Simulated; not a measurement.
# As4Pa2, PBE: a self-consistent calculation at fixed positions

Program: an electronic-structure code (development build), plane waves with its own PAW datasets. The cell is strained, with displaced atoms. It was generated, and needn't be a real material.

## Input

Lengths are in Å, energies in eV and positions fractional. Keys for the starting density, mixing and convergence are left out.

```yaml
crystal:
  lattice:
    - [4.079682, -0.065112, -0.007147]
    - [-0.065112, 4.039629, 0.081624]
    - [-0.014638, 0.167178, 8.443256]
  atoms:
    - { symbol: As, position: [0.000893, 0.49887, 0.328256] }
    - { symbol: As, position: [0.510401, 0.99067, 0.669047] }
    - { symbol: As, position: [0.989908, 0.993461, 0.997541] }
    - { symbol: As, position: [0.510084, 0.49041, 0.994939] }
    - { symbol: Pa, position: [0.005546, 0.51049, 0.727508] }
    - { symbol: Pa, position: [0.504939, 0.997636, 0.263358] }
kpoints:
  mp_grid: { grid: [5, 5, 2], shift: [0.0, 0.5, 0.0] }
magnetization:
  spin_polarized: false
scf:
  occupations: { method: cold, width: 0.1271 }
  lower_state_search: "off"
hamiltonian:
  pseudopotentials: { kind: paw }
  xc: pbe
basis:
  ecutwfc: 420
```

## Result

- Free energy: -46725.1937 eV per cell, -7787.5323 eV per atom (its zero depends on the PAW datasets)
- Energy extrapolated to zero smearing: -46725.1913 eV per cell
- Valence electrons: 86
- k-points at the start of the run: 26
- Spin: not polarised

Electrons near each atom are the smooth valence density's integral over a sphere (radii in Å: As 1.40, Pa 1.40). The spheres may overlap, only waves up to 11 Å⁻¹ are summed, and the values aren't ionic charges.

| Atom | Electrons |
|---|---|
| As 1 | 14.19 |
| As 2 | 14.20 |
| As 3 | 14.06 |
| As 4 | 14.06 |
| Pa 5 | 9.68 |
| Pa 6 | 9.67 |

Long-wave Fourier components of the smooth valence density, as its integral over the cell times exp(-iG·r), in electrons:

| h k l | d, Å | Re | Im |
|---|---|---|---|
| 0 0 1 | 8.438 | 12.2 | 0.48 |
| 0 0 2 | 4.219 | -3.64 | 0.07 |
| 1 0 0 | 4.078 | 0.03 | 2.18 |
| 0 1 0 | 4.036 | 0.00 | 0.96 |
| 0 1 1 | 3.699 | -0.76 | 6.52 |
| 1 0 -1 | 3.675 | 0.12 | 8.61 |
| 1 0 1 | 3.668 | -0.52 | -6.41 |
| 0 1 -1 | 3.585 | 1.17 | -7.88 |
| 0 1 2 | 2.976 | 0.86 | -16.1 |
| 1 0 -2 | 2.936 | -0.66 | -13.6 |
| 1 0 2 | 2.929 | 0.31 | 15.5 |
| 1 -1 0 | 2.916 | -8.79 | 0.41 |
| 0 1 -2 | 2.860 | -0.43 | 14.2 |
| 1 1 0 | 2.824 | -8.15 | 1.51 |

This state isn't known to be the ground state.
